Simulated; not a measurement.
# Ga2Zn2N2, r2SCAN: a self-consistent calculation at fixed positions

Program: an electronic-structure code (development build), plane waves with its own PAW datasets. The cell is a known structure type with other elements put in, then strained and with its atoms displaced. It was generated, and needn't be a real material.

## Input

Lengths are in Å, energies in eV and positions fractional. Keys for the starting density, mixing and convergence are left out.

```yaml
crystal:
  lattice:
    - [3.353004, -0.000516, 0.025671]
    - [-0.000516, 3.265107, -0.065017]
    - [0.054347, -0.137647, 6.95652]
  atoms:
    - { symbol: Ga, position: [0.014279, 0.517617, 0.073507] }
    - { symbol: Ga, position: [0.491729, 0.98219, 0.922036] }
    - { symbol: Zn, position: [0.005323, 0.514952, 0.658484] }
    - { symbol: Zn, position: [0.504507, 0.00154, 0.343797] }
    - { symbol: "N", position: [0.007682, 0.477782, 0.339237] }
    - { symbol: "N", position: [0.514323, 0.000464, 0.659949] }
kpoints:
  mp_grid: { grid: [5, 6, 3], shift: [0.0, 0.0, 0.5] }
magnetization:
  spin_polarized: false
scf:
  occupations: { method: fermi_dirac }
  lower_state_search: "off"
hamiltonian:
  pseudopotentials: { kind: paw }
  xc: r2scan
basis:
  ecutwfc: 500
```

## Result

- Free energy: -14999.9365 eV per cell, -2499.9894 eV per atom (its zero depends on the PAW datasets)
- Energy extrapolated to zero smearing: -14999.9190 eV per cell
- Valence electrons: 60
- k-points at the start of the run: 46
- Spin: not polarised

Electrons near each atom are the smooth valence density's integral over a sphere (radii in Å: Ga 1.40, Zn 1.40, N 1.02). The spheres may overlap, only waves up to 11 Å⁻¹ are summed, and the values aren't ionic charges.

| Atom | Electrons |
|---|---|
| Ga 1 | 12.56 |
| Ga 2 | 12.63 |
| Zn 3 | 11.11 |
| Zn 4 | 11.11 |
| N 5 | 4.81 |
| N 6 | 4.84 |

Long-wave Fourier components of the smooth valence density, as its integral over the cell times exp(-iG·r), in electrons:

| h k l | d, Å | Re | Im |
|---|---|---|---|
| 0 0 1 | 6.952 | 4.03 | 0.37 |
| 0 0 2 | 3.476 | 0.98 | 0.41 |
| 1 0 0 | 3.353 | -0.02 | -1.26 |
| 0 1 0 | 3.263 | 0.08 | 2.32 |
| 1 0 1 | 3.038 | 0.09 | -1.30 |
| 1 0 -1 | 3.002 | 0.32 | -1.18 |
| 0 1 -1 | 3.000 | 0.90 | 1.67 |
| 0 1 1 | 2.910 | -1.41 | 1.56 |
| 1 0 2 | 2.432 | -0.17 | -22.2 |
| 0 1 -2 | 2.428 | -1.18 | -20.5 |
| 1 0 -2 | 2.395 | 0.42 | 20.7 |
| 1 1 0 | 2.339 | -34.9 | 1.49 |
| 1 -1 0 | 2.338 | -35.2 | 0.70 |
| 0 1 2 | 2.333 | 0.81 | 22.0 |

This state isn't known to be the ground state.
